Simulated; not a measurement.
# CsF5Bi, r2SCAN: a self-consistent calculation at fixed positions

Program: an electronic-structure code (development build), plane waves with its own PAW datasets. The cell is a crystal's, with a point defect. It was generated, and needn't be a real material.

## Input

Lengths are in Å, energies in eV and positions fractional. Keys for the starting density, mixing and convergence are left out.

```yaml
crystal:
  lattice:
    - [4.133544, 2.348797, 2.846978]
    - [-4.084617, 2.292837, 2.823088]
    - [-0.024, -4.714284, 2.895325]
  atoms:
    - { symbol: Cs, position: [0.481001, 0.462058, 0.484604] }
    - { symbol: F, position: [0.689515, 0.763766, 0.071124] }
    - { symbol: F, position: [0.165552, 0.726004, 0.784069] }
    - { symbol: F, position: [0.803383, 0.08604, 0.741524] }
    - { symbol: F, position: [0.905194, 0.314125, 0.18688] }
    - { symbol: F, position: [0.221116, 0.890021, 0.327422] }
    - { symbol: Bi, position: [0.030355, 0.94621, 0.003204] }
kpoints:
  mp_grid: { grid: [4, 4, 4], shift: [0.0, 0.5, 0.5] }
magnetization:
  spin_polarized: false
scf:
  occupations: { method: fermi_dirac }
  lower_state_search: "off"
hamiltonian:
  pseudopotentials: { kind: paw }
  xc: r2scan
basis:
  ecutwfc: 500
```

## Result

- Free energy: -22146.7614 eV per cell, -3163.8231 eV per atom (its zero depends on the PAW datasets)
- Energy extrapolated to zero smearing: -22146.6969 eV per cell
- Valence electrons: 59
- k-points at the start of the run: 32
- Spin: not polarised

Electrons near each atom are the smooth valence density's integral over a sphere (radii in Å: Cs 1.40, F 0.96, Bi 1.40). The spheres may overlap, only waves up to 11 Å⁻¹ are summed, and the values aren't ionic charges.

| Atom | Electrons |
|---|---|
| Cs 1 | 6.67 |
| F 2 | 6.68 |
| F 3 | 6.77 |
| F 4 | 6.69 |
| F 5 | 6.61 |
| F 6 | 6.69 |
| Bi 7 | 12.95 |

Long-wave Fourier components of the smooth valence density, as its integral over the cell times exp(-iG·r), in electrons:

| h k l | d, Å | Re | Im |
|---|---|---|---|
| 0 0 1 | 5.482 | 11.9 | -2.69 |
| 1 0 0 | 5.474 | 15.0 | 1.13 |
| 0 1 0 | 5.408 | 12.7 | 10.1 |
| 1 -1 0 | 4.109 | 3.53 | -0.90 |
| 1 0 -1 | 4.097 | 14.9 | 6.14 |
| 0 1 -1 | 4.049 | 12.7 | 4.92 |
| 1 0 1 | 3.683 | 12.7 | 7.05 |
| 0 1 1 | 3.678 | 7.80 | 9.30 |
| 1 1 0 | 3.630 | 22.3 | -1.20 |
| 1 -1 -1 | 3.299 | 10.9 | 3.48 |
| 1 -1 1 | 3.277 | 2.61 | -0.83 |
| 1 1 -1 | 3.234 | 15.4 | -7.24 |
| 1 1 1 | 2.855 | -15.8 | 4.22 |
| 0 0 2 | 2.741 | -3.79 | -1.63 |

This state isn't known to be the ground state.
